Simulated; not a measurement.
# Ag2Ho, r2SCAN: a self-consistent calculation at fixed positions

Program: an electronic-structure code (development build), plane waves with its own PAW datasets. The cell is strained, with displaced atoms. It was generated, and needn't be a real material.

## Input

Lengths are in Å, energies in eV and positions fractional. Keys for the starting density, mixing and convergence are left out.

```yaml
crystal:
  lattice:
    - [0.029746, 3.726542, -0.033581]
    - [3.76096, 0.029746, -0.026736]
    - [1.928713, 1.920044, -4.706854]
  atoms:
    - { symbol: Ag, position: [0.288131, 0.35843, 0.371799] }
    - { symbol: Ag, position: [0.749782, 0.672692, 0.610735] }
    - { symbol: Ho, position: [0.018953, 0.9974, 0.934082], spin: 4.0 }
kpoints:
  mp_grid: { grid: [5, 5, 4], shift: [0.0, 0.0, 0.5] }
magnetization:
  spin_polarized: true
scf:
  occupations: { method: fermi_dirac, width: 0.124 }
hamiltonian:
  pseudopotentials: { kind: paw }
  xc: r2scan
basis:
  ecutwfc: 500
```

## Result

- Free energy: -26540.1718 eV per cell, -8846.7239 eV per atom (its zero depends on the PAW datasets)
- Energy extrapolated to zero smearing: -26540.1105 eV per cell
- Valence electrons: 59
- k-points at the start of the run: 50
- Spin: collinear
- Total spin moment of the cell: about 3.8 μB

Electrons near each atom are the smooth valence density's integral over a sphere (radii in Å: Ag 1.40, Ho 1.40). The spheres may overlap, only waves up to 11 Å⁻¹ are summed, and the values aren't ionic charges. The spin moments are the program's own, from other spheres that don't overlap.

| Atom | Electrons | Spin moment, μB |
|---|---|---|
| Ag 1 | 18.21 | -0.01 |
| Ag 2 | 18.24 | -0.01 |
| Ho 3 | 18.85 | 3.68 |

Long-wave Fourier components of the smooth valence density, as its integral over the cell times exp(-iG·r), in electrons:

| h k l | d, Å | Re | Im |
|---|---|---|---|
| 0 0 1 | 4.676 | -7.74 | 5.57 |
| 0 1 1 | 3.506 | 8.78 | 6.39 |
| 1 0 1 | 3.482 | -2.32 | 5.37 |
| 0 1 0 | 3.472 | -0.57 | 1.73 |
| 1 0 0 | 3.440 | 11.2 | -1.35 |
| 1 1 1 | 2.668 | 34.4 | 0.09 |
| 1 -1 0 | 2.626 | 32.4 | -2.08 |
| 0 1 2 | 2.417 | 24.1 | 8.66 |
| 1 0 2 | 2.412 | 29.0 | 7.14 |
| 0 1 -1 | 2.384 | 30.1 | -7.34 |
| 1 0 -1 | 2.370 | 25.0 | -8.36 |
| 1 1 2 | 2.340 | -5.65 | 8.90 |
| 0 0 2 | 2.338 | 8.81 | 8.31 |
| 1 1 0 | 2.295 | -3.82 | 2.10 |

This state isn't known to be the ground state. An open f shell has many self-consistent states, and a run often ends in a higher one.
